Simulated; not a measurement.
# Al2HgSe4, a composed functional: a self-consistent calculation at fixed positions

Program: an electronic-structure code (development build), plane waves with its own PAW datasets. The cell is a known structure type with other elements put in, at an estimated volume. It was generated, and needn't be a real material.

## Input

Lengths are in Å, energies in eV and positions fractional. Keys for the starting density, mixing and convergence are left out.

```yaml
crystal:
  lattice:
    - [0.0, 5.788549, 0.0]
    - [5.788549, 0.0, 0.0]
    - [2.894275, 2.894275, -5.410943]
  atoms:
    - { symbol: Al, position: [0.5, 0.5, 0.0] }
    - { symbol: Hg, position: [0.0, 0.0, 0.0] }
    - { symbol: Al, position: [0.75, 0.25, 0.5] }
    - { symbol: Se, position: [0.397, 0.417, 0.726] }
    - { symbol: Se, position: [0.583, 0.123, 0.274] }
    - { symbol: Se, position: [0.877, 0.857, 0.726] }
    - { symbol: Se, position: [0.143, 0.603, 0.274] }
kpoints:
  mp_grid: { grid: [4, 4, 4], shift: [0.0, 0.0, 0.5] }
magnetization:
  spin_polarized: false
scf:
  occupations: { method: fermi_dirac }
  lower_state_search: "off"
hamiltonian:
  pseudopotentials: { kind: paw }
  xc:
    exchange: { pbe: { weight: 1.0, kappa: 0.725, mu: 0.2079 } }
    correlation: lyp
basis:
  ecutwfc: 420
```

## Result

- Free energy: -36701.5736 eV per cell, -5243.0819 eV per atom (its zero depends on the PAW datasets)
- Energy extrapolated to zero smearing: -36701.5735 eV per cell
- Valence electrons: 90
- k-points at the start of the run: 12
- Spin: not polarised

Electrons near each atom are the smooth valence density's integral over a sphere (radii in Å: Al 1.40, Hg 1.40, Se 1.40). The spheres may overlap, only waves up to 11 Å⁻¹ are summed, and the values aren't ionic charges.

| Atom | Electrons |
|---|---|
| Al 1 | 2.28 |
| Hg 2 | 18.61 |
| Al 3 | 2.13 |
| Se 4 | 15.13 |
| Se 5 | 15.13 |
| Se 6 | 15.13 |
| Se 7 | 15.13 |

Long-wave Fourier components of the smooth valence density, as its integral over the cell times exp(-iG·r), in electrons:

| h k l | d, Å | Re | Im |
|---|---|---|---|
| 0 0 1 | 5.411 | 8.56 | 0.00 |
| 0 1 0 | 5.104 | 10.6 | 1.06 |
| 0 1 1 | 5.104 | 10.6 | -1.06 |
| 1 0 0 | 5.104 | 10.6 | -1.06 |
| 1 0 1 | 5.104 | 10.6 | 1.06 |
| 1 1 1 | 4.093 | 15.8 | 0.00 |
| 1 -1 0 | 4.093 | 15.8 | 0.00 |
| 1 1 0 | 3.264 | 14.6 | 44.6 |
| 1 1 2 | 3.264 | 14.6 | -44.6 |
| 1 -1 1 | 3.264 | 14.6 | 44.6 |
| 1 -1 -1 | 3.264 | 14.6 | -44.6 |
| 0 1 2 | 3.062 | 16.9 | -1.83 |
| 0 1 -1 | 3.062 | 16.9 | 1.83 |
| 1 0 2 | 3.062 | 16.9 | 1.83 |

This state isn't known to be the ground state.
